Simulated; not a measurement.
# Se4Zn2Cl2, a composed functional: a self-consistent calculation at fixed positions

Program: an electronic-structure code (development build), plane waves with its own PAW datasets. The cell is a known structure type with other elements put in, at an estimated volume. It was generated, and needn't be a real material.

## Input

Lengths are in Å, energies in eV and positions fractional. Keys for the starting density, mixing and convergence are left out.

```yaml
crystal:
  lattice:
    - [0.0, 5.906702, 0.0]
    - [5.906702, 0.0, 0.0]
    - [2.953351, 2.953351, -5.742656]
  atoms:
    - { symbol: Se, position: [0.375, 0.385, 0.75] }
    - { symbol: Se, position: [0.615, 0.125, 0.25] }
    - { symbol: Se, position: [0.875, 0.865, 0.75] }
    - { symbol: Se, position: [0.135, 0.625, 0.25] }
    - { symbol: Zn, position: [0.0, 0.0, 0.0] }
    - { symbol: Zn, position: [0.75, 0.25, 0.5] }
    - { symbol: Cl, position: [0.5, 0.5, 0.0] }
    - { symbol: Cl, position: [0.25, 0.75, 0.5] }
kpoints:
  mp_grid: { grid: [4, 4, 3], shift: [0.5, 0.5, 0.5] }
magnetization:
  spin_polarized: false
scf:
  occupations: { method: gaussian, width: 0.1549 }
  lower_state_search: "off"
hamiltonian:
  pseudopotentials: { kind: paw }
  xc: { exchange: r2scan, correlation: pbesol }
basis:
  ecutwfc: 500
```

## Result

- Free energy: -30766.8891 eV per cell, -3845.8611 eV per atom (its zero depends on the PAW datasets)
- Energy extrapolated to zero smearing: -30766.8659 eV per cell
- Valence electrons: 102
- k-points at the start of the run: 16
- Spin: not polarised

Electrons near each atom are the smooth valence density's integral over a sphere (radii in Å: Se 1.40, Zn 1.40, Cl 1.28). The spheres may overlap, only waves up to 11 Å⁻¹ are summed, and the values aren't ionic charges.

| Atom | Electrons |
|---|---|
| Se 1 | 14.95 |
| Se 2 | 14.95 |
| Se 3 | 14.95 |
| Se 4 | 14.95 |
| Zn 5 | 11.11 |
| Zn 6 | 11.11 |
| Cl 7 | 6.24 |
| Cl 8 | 6.24 |

Long-wave Fourier components of the smooth valence density, as its integral over the cell times exp(-iG·r), in electrons:

| h k l | d, Å | Re | Im |
|---|---|---|---|
| 0 1 0 | 5.253 | 3.69 | -3.69 |
| 0 1 1 | 5.253 | 3.69 | 3.69 |
| 1 0 0 | 5.253 | 3.69 | 3.69 |
| 1 0 1 | 5.253 | 3.69 | -3.69 |
| 1 1 0 | 3.378 | 25.7 | 46.5 |
| 1 1 2 | 3.378 | 25.7 | -46.5 |
| 1 -1 1 | 3.378 | 25.7 | 46.5 |
| 1 -1 -1 | 3.378 | 25.7 | -46.5 |
| 0 1 2 | 3.213 | 6.03 | -6.03 |
| 0 1 -1 | 3.213 | 6.03 | 6.03 |
| 1 0 2 | 3.213 | 6.03 | 6.03 |
| 1 0 -1 | 3.213 | 6.03 | -6.03 |
| 0 2 1 | 2.953 | -19.3 | 0.00 |
| 2 0 1 | 2.953 | -19.3 | 0.00 |

This state isn't known to be the ground state.
